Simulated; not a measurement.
# Ba2GdCu3O7, a composed functional: a self-consistent calculation at fixed positions

Program: an electronic-structure code (development build), plane waves with its own PAW datasets. The cell is a known structure type with other elements put in, at an estimated volume. It was generated, and needn't be a real material.

## Input

Lengths are in Å, energies in eV and positions fractional. Keys for the starting density, mixing and convergence are left out.

```yaml
crystal:
  lattice:
    - [3.82189856, 0.0, 0.0]
    - [0.0, 3.8898637, 0.0]
    - [0.0, 0.0, 11.66167216]
  atoms:
    - { symbol: Ba, position: [0.5, 0.5, 0.1837] }
    - { symbol: Ba, position: [0.5, 0.5, 0.8163] }
    - { symbol: Gd, position: [0.5, 0.5, 0.5] }
    - { symbol: Cu, position: [0.0, 0.0, 0.0] }
    - { symbol: Cu, position: [0.0, 0.0, 0.3546] }
    - { symbol: Cu, position: [0.0, 0.0, 0.6454] }
    - { symbol: O, position: [0.0, 0.0, 0.1593] }
    - { symbol: O, position: [0.0, 0.0, 0.8407] }
    - { symbol: O, position: [0.5, 0.0, 0.378] }
    - { symbol: O, position: [0.5, 0.0, 0.622] }
    - { symbol: O, position: [0.0, 0.5, 0.3772] }
    - { symbol: O, position: [0.0, 0.5, 0.6228] }
    - { symbol: O, position: [0.0, 0.5, 0.0] }
kpoints:
  mp_grid: { grid: [5, 5, 2], shift: [0.5, 0.5, 0.5] }
magnetization:
  spin_polarized: false
scf:
  occupations: { method: fermi_dirac, width: 0.0574 }
  lower_state_search: "off"
hamiltonian:
  pseudopotentials: { kind: paw }
  xc: { exchange: rpbe, correlation: pbe }
basis:
  ecutwfc: 420
```

## Result

- Free energy: -45134.6339 eV per cell, -3471.8949 eV per atom (its zero depends on the PAW datasets)
- Energy extrapolated to zero smearing: -45134.4899 eV per cell
- Valence electrons: 137
- k-points at the start of the run: 9
- Spin: not polarised

Electrons near each atom are the smooth valence density's integral over a sphere (radii in Å: Ba 1.40, Gd 1.40, Cu 1.40, O 0.95). The spheres may overlap, only waves up to 11 Å⁻¹ are summed, and the values aren't ionic charges.

| Atom | Electrons |
|---|---|
| Ba 1 | 7.40 |
| Ba 2 | 7.40 |
| Gd 3 | 15.92 |
| Cu 4 | 19.36 |
| Cu 5 | 19.15 |
| Cu 6 | 19.15 |
| O 7 | 5.65 |
| O 8 | 5.65 |
| O 9 | 5.68 |
| O 10 | 5.68 |
| O 11 | 5.68 |
| O 12 | 5.68 |
| O 13 | 5.63 |

Long-wave Fourier components of the smooth valence density, as its integral over the cell times exp(-iG·r), in electrons:

| h k l | d, Å | Re | Im |
|---|---|---|---|
| 0 0 1 | 11.662 | -18.5 | 0.00 |
| 0 0 2 | 5.831 | 15.5 | 0.00 |
| 0 1 0 | 3.890 | 29.9 | 0.00 |
| 0 0 3 | 3.887 | 31.3 | 0.00 |
| 1 0 0 | 3.822 | 40.4 | 0.00 |
| 0 1 1 | 3.690 | 5.21 | 0.00 |
| 0 1 -1 | 3.690 | 5.21 | 0.00 |
| 1 0 1 | 3.632 | 15.4 | 0.00 |
| 1 0 -1 | 3.632 | 15.4 | 0.00 |
| 0 1 2 | 3.236 | -7.18 | 0.00 |
| 0 1 -2 | 3.236 | -7.18 | 0.00 |
| 1 0 2 | 3.196 | 2.09 | 0.00 |
| 1 0 -2 | 3.196 | 2.09 | 0.00 |
| 0 0 4 | 2.915 | -20.0 | 0.00 |

This state isn't known to be the ground state.
